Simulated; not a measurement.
# CH4, HSE06: a self-consistent calculation at fixed positions

Program: an electronic-structure code (development build), plane waves with its own PAW datasets. The system is an isolated atom, molecule or cluster in a periodic box.

## Input

Lengths are in Å, energies in eV and positions fractional. Keys for the starting density, mixing and convergence are left out.

```yaml
crystal:
  lattice:
    - [10.549612, 0.0, 0.0]
    - [0.0, 10.437814, 0.0]
    - [0.0, 0.0, 10.347685]
  atoms:
    - { symbol: C, position: [0.471117058, 0.478004104, 0.493450377] }
    - { symbol: H, position: [0.415316021, 0.448741037, 0.423420616] }
    - { symbol: H, position: [0.584683979, 0.446613119, 0.455736815] }
    - { symbol: H, position: [0.464880318, 0.419764441, 0.576579384] }
    - { symbol: H, position: [0.485992278, 0.580235559, 0.512920299] }
kpoints:
  mp_grid: { grid: [1, 1, 1], shift: [0, 0, 0] }
magnetization:
  spin_polarized: false
scf:
  occupations: { method: fermi_dirac, width: 0.0111 }
hamiltonian:
  pseudopotentials: { kind: paw }
  xc: hse06
basis:
  ecutwfc: 420
```

## Result

- Free energy: -315.0229 eV per cell, -63.0046 eV per atom (its zero depends on the PAW datasets)
- Valence electrons: 8
- k-points at the start of the run: 1
- Spin: not polarised

Electrons near each atom are the smooth valence density's integral over a sphere (radii in Å: C 1.06, H 0.66). The spheres may overlap, only waves up to 11 Å⁻¹ are summed, and the values aren't ionic charges.

| Atom | Electrons |
|---|---|
| C 1 | 4.56 |
| H 2 | 1.02 |
| H 3 | 0.68 |
| H 4 | 0.92 |
| H 5 | 0.86 |

Long-wave Fourier components of the smooth valence density, as its integral over the cell times exp(-iG·r), in electrons:

| h k l | d, Å | Re | Im |
|---|---|---|---|
| 1 0 0 | 10.550 | -7.33 | -0.98 |
| 0 1 0 | 10.438 | -7.32 | -1.14 |
| 0 0 1 | 10.348 | -7.42 | -0.35 |
| 1 1 0 | 7.420 | 6.59 | 1.92 |
| 1 -1 0 | 7.420 | 6.84 | -0.10 |
| 1 0 1 | 7.387 | 6.82 | 1.15 |
| 1 0 -1 | 7.387 | 6.82 | 0.63 |
| 0 1 1 | 7.349 | 6.73 | 1.37 |
| 0 1 -1 | 7.349 | 6.87 | 0.66 |
| 1 1 1 | 6.030 | -6.09 | -2.00 |
| 1 1 -1 | 6.030 | -6.20 | -1.44 |
| 1 -1 1 | 6.030 | -6.39 | -0.18 |
| 1 -1 -1 | 6.030 | -6.32 | 0.33 |
| 2 0 0 | 5.275 | 5.64 | 1.71 |

This state isn't known to be the ground state.
